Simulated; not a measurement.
# Ni4Hf2, a composed functional: a self-consistent calculation at fixed positions

Program: an electronic-structure code (development build), plane waves with its own PAW datasets. The cell is strained, with displaced atoms. It was generated, and needn't be a real material.

## Input

Lengths are in Å, energies in eV and positions fractional. Keys for the starting density, mixing and convergence are left out.

```yaml
crystal:
  lattice:
    - [0.025271, 3.374629, 3.396257]
    - [3.395215, 0.012793, 3.408736]
    - [3.387329, 3.379221, 0.020679]
  atoms:
    - { symbol: Ni, position: [0.57594, 0.613041, 0.64874], spin: 2.0 }
    - { symbol: Ni, position: [0.180701, 0.562519, 0.638009], spin: 2.0 }
    - { symbol: Ni, position: [0.608101, 0.672121, 0.104218], spin: 2.0 }
    - { symbol: Ni, position: [0.614324, 0.072303, 0.681691], spin: 2.0 }
    - { symbol: Hf, position: [0.951303, 0.031135, 0.019748] }
    - { symbol: Hf, position: [0.246827, 0.13882, 0.277135] }
kpoints:
  mp_grid: { grid: [3, 3, 3], shift: [0, 0, 0] }
magnetization:
  spin_polarized: true
scf:
  occupations: { method: fermi_dirac, width: 0.0513 }
hamiltonian:
  pseudopotentials: { kind: paw }
  xc:
    exchange: pbe
    correlation: pbe
    exx: { coeff: 0.165, omega: 0.259 }
basis:
  ecutwfc: 420
```

## Result

The hybrid ran on the mesh above. Its free energy and density were then corrected to a 5×5×5 mesh, by adding the change that a PBE run showed between the two meshes.

- Free energy: -54795.4492 eV per cell, -9132.5749 eV per atom (its zero depends on the PAW datasets)
- Valence electrons: 124
- k-points at the start of the run: 14
- Spin: collinear, with every site's spin moment under 0.01 μB

Electrons near each atom are the smooth valence density's integral over a sphere (radii in Å: Ni 1.38, Hf 1.40). The spheres may overlap, only waves up to 11 Å⁻¹ are summed, and the values aren't ionic charges.

| Atom | Electrons |
|---|---|
| Ni 1 | 18.41 |
| Ni 2 | 18.49 |
| Ni 3 | 18.72 |
| Ni 4 | 18.69 |
| Hf 5 | 24.20 |
| Hf 6 | 24.47 |

Long-wave Fourier components of the smooth valence density, as its integral over the cell times exp(-iG·r), in electrons:

| h k l | d, Å | Re | Im |
|---|---|---|---|
| 1 1 1 | 3.926 | -15.3 | -1.71 |
| 0 1 0 | 3.906 | 13.7 | 3.15 |
| 0 0 1 | 3.894 | 3.40 | 6.02 |
| 1 0 0 | 3.887 | -10.8 | -1.35 |
| 1 1 0 | 3.392 | 0.96 | -10.1 |
| 0 1 1 | 3.378 | 7.71 | -14.8 |
| 1 0 1 | 3.370 | 0.70 | 5.24 |
| 1 2 1 | 2.405 | 18.8 | 2.76 |
| 2 1 1 | 2.394 | 28.7 | 12.2 |
| 1 1 2 | 2.392 | 27.3 | -3.61 |
| 0 1 -1 | 2.388 | 26.1 | 15.6 |
| 1 0 -1 | 2.382 | 25.5 | 22.4 |
| 1 -1 0 | 2.380 | 26.2 | 16.5 |
| 2 2 1 | 2.051 | 47.0 | -6.31 |

This state isn't known to be the ground state.
